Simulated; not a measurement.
# NiZn, PBE0: a self-consistent calculation at fixed positions

Program: an electronic-structure code (development build), plane waves with its own PAW datasets. The cell is a known structure type with other elements put in, then strained and with its atoms displaced. It was generated, and needn't be a real material.

## Input

Lengths are in Å, energies in eV and positions fractional. Keys for the starting density, mixing and convergence are left out.

```yaml
crystal:
  lattice:
    - [2.898593, 0.041186, 0.01479]
    - [0.041186, 2.885318, 0.006034]
    - [0.01479, 0.006034, 2.815217]
  atoms:
    - { symbol: Ni, position: [0.002393, 0.019584, 0.004558] }
    - { symbol: Zn, position: [0.528337, 0.494424, 0.479307] }
kpoints:
  mp_grid: { grid: [4, 4, 5], shift: [0, 0, 0] }
magnetization:
  spin_polarized: false
scf:
  occupations: { method: fermi_dirac }
hamiltonian:
  pseudopotentials: { kind: paw }
  xc: pbe0
basis:
  ecutwfc: 420
```

## Result

The hybrid ran on the mesh above. Its free energy and density were then corrected to a 6×6×6 mesh, by adding the change that a PBE run showed between the two meshes.

- Free energy: -9157.2330 eV per cell, -4578.6165 eV per atom (its zero depends on the PAW datasets)
- Valence electrons: 30
- k-points at the start of the run: 42
- Spin: not polarised

Electrons near each atom are the smooth valence density's integral over a sphere (radii in Å: Ni 1.38, Zn 1.40). The spheres may overlap, only waves up to 11 Å⁻¹ are summed, and the values aren't ionic charges.

| Atom | Electrons |
|---|---|
| Ni 1 | 17.83 |
| Zn 2 | 11.62 |

Long-wave Fourier components of the smooth valence density, as its integral over the cell times exp(-iG·r), in electrons:

| h k l | d, Å | Re | Im |
|---|---|---|---|
| 1 0 0 | 2.898 | 5.29 | 1.28 |
| 0 1 0 | 2.884 | 5.07 | -1.95 |
| 0 0 1 | 2.815 | 5.16 | -1.45 |
| 1 1 0 | 2.074 | 17.2 | -2.43 |
| 1 0 1 | 2.030 | 17.1 | -0.78 |
| 0 1 1 | 2.019 | 16.8 | -0.55 |
| 1 -1 0 | 2.016 | 16.8 | -0.22 |
| 0 1 -1 | 2.011 | 16.9 | -1.61 |
| 1 0 -1 | 2.009 | 16.7 | -1.80 |
| 1 1 1 | 1.678 | 3.35 | -1.42 |
| 1 1 -1 | 1.662 | 3.58 | 0.50 |
| 1 -1 1 | 1.642 | 3.38 | 1.14 |
| 1 -1 -1 | 1.636 | 3.60 | 2.98 |
| 2 0 0 | 1.449 | 11.9 | -1.86 |

This state isn't known to be the ground state.
